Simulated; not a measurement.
# Cu3Al12, r2SCAN: a self-consistent calculation at fixed positions

Program: an electronic-structure code (development build), plane waves with its own PAW datasets. The cell is a known structure type with other elements put in, at an estimated volume. It was generated, and needn't be a real material.

## Input

Lengths are in Å, energies in eV and positions fractional. Keys for the starting density, mixing and convergence are left out.

```yaml
crystal:
  lattice:
    - [5.2332896, 0.0, 0.0]
    - [2.61664429, -8.83461371, 0.0]
    - [0.9323301, 0.0, -5.10140711]
  atoms:
    - { symbol: Cu, position: [0.28855, 0.2735, 0.1911] }
    - { symbol: Cu, position: [0.56205, 0.7265, 0.1911] }
    - { symbol: Al, position: [0.2655, 0.0, 0.0048] }
    - { symbol: Cu, position: [0.7728, 0.0, 0.8505] }
    - { symbol: Al, position: [0.6177, 0.0, 0.3647] }
    - { symbol: Al, position: [0.8149, 0.2366, 0.0771] }
    - { symbol: Al, position: [0.0515, 0.7634, 0.0771] }
    - { symbol: Al, position: [0.4526, 0.2454, 0.6757] }
    - { symbol: Al, position: [0.698, 0.7546, 0.6757] }
    - { symbol: Al, position: [0.0236, 0.153, 0.5442] }
    - { symbol: Al, position: [0.1766, 0.847, 0.5442] }
    - { symbol: Al, position: [0.8379, 0.4672, 0.4379] }
    - { symbol: Al, position: [0.3051, 0.5328, 0.4379] }
    - { symbol: Al, position: [0.9929, 0.4924, 0.924] }
    - { symbol: Al, position: [0.4853, 0.5076, 0.924] }
kpoints:
  mp_grid: { grid: [4, 2, 4], shift: [0.5, 0.5, 0.0] }
magnetization:
  spin_polarized: false
scf:
  occupations: { method: gaussian, width: 0.0703 }
  lower_state_search: "off"
hamiltonian:
  pseudopotentials: { kind: paw }
  xc: r2scan
basis:
  ecutwfc: 500
```

## Result

- Free energy: -26377.9214 eV per cell, -1758.5281 eV per atom (its zero depends on the PAW datasets)
- Energy extrapolated to zero smearing: -26377.9088 eV per cell
- Valence electrons: 93
- k-points at the start of the run: 16
- Spin: not polarised

Electrons near each atom are the smooth valence density's integral over a sphere (radii in Å: Cu 1.40, Al 1.40). The spheres may overlap, only waves up to 11 Å⁻¹ are summed, and the values aren't ionic charges.

| Atom | Electrons |
|---|---|
| Cu 1 | 18.70 |
| Cu 2 | 18.70 |
| Al 3 | 2.03 |
| Cu 4 | 18.82 |
| Al 5 | 2.04 |
| Al 6 | 2.12 |
| Al 7 | 2.12 |
| Al 8 | 2.09 |
| Al 9 | 2.08 |
| Al 10 | 2.19 |
| Al 11 | 2.19 |
| Al 12 | 2.14 |
| Al 13 | 2.14 |
| Al 14 | 2.23 |
| Al 15 | 2.23 |

Long-wave Fourier components of the smooth valence density, as its integral over the cell times exp(-iG·r), in electrons:

| h k l | d, Å | Re | Im |
|---|---|---|---|
| 0 1 0 | 8.835 | 11.5 | 0.00 |
| 0 0 1 | 5.101 | 21.2 | -16.8 |
| 1 0 0 | 4.942 | -16.0 | 6.38 |
| 1 1 0 | 4.942 | -16.0 | 6.39 |
| 0 1 1 | 4.418 | 7.17 | 17.1 |
| 0 1 -1 | 4.418 | 7.17 | -17.1 |
| 0 2 0 | 4.417 | -13.5 | 0.00 |
| 1 0 1 | 3.902 | -26.0 | 24.2 |
| 1 1 1 | 3.902 | -26.0 | 24.1 |
| 1 -1 0 | 3.876 | 25.3 | 26.9 |
| 1 2 0 | 3.876 | 25.3 | 26.9 |
| 0 2 1 | 3.339 | -1.37 | 38.4 |
| 0 2 -1 | 3.339 | -1.38 | -38.4 |
| 1 -1 1 | 3.310 | 8.26 | -5.94 |

This state isn't known to be the ground state.
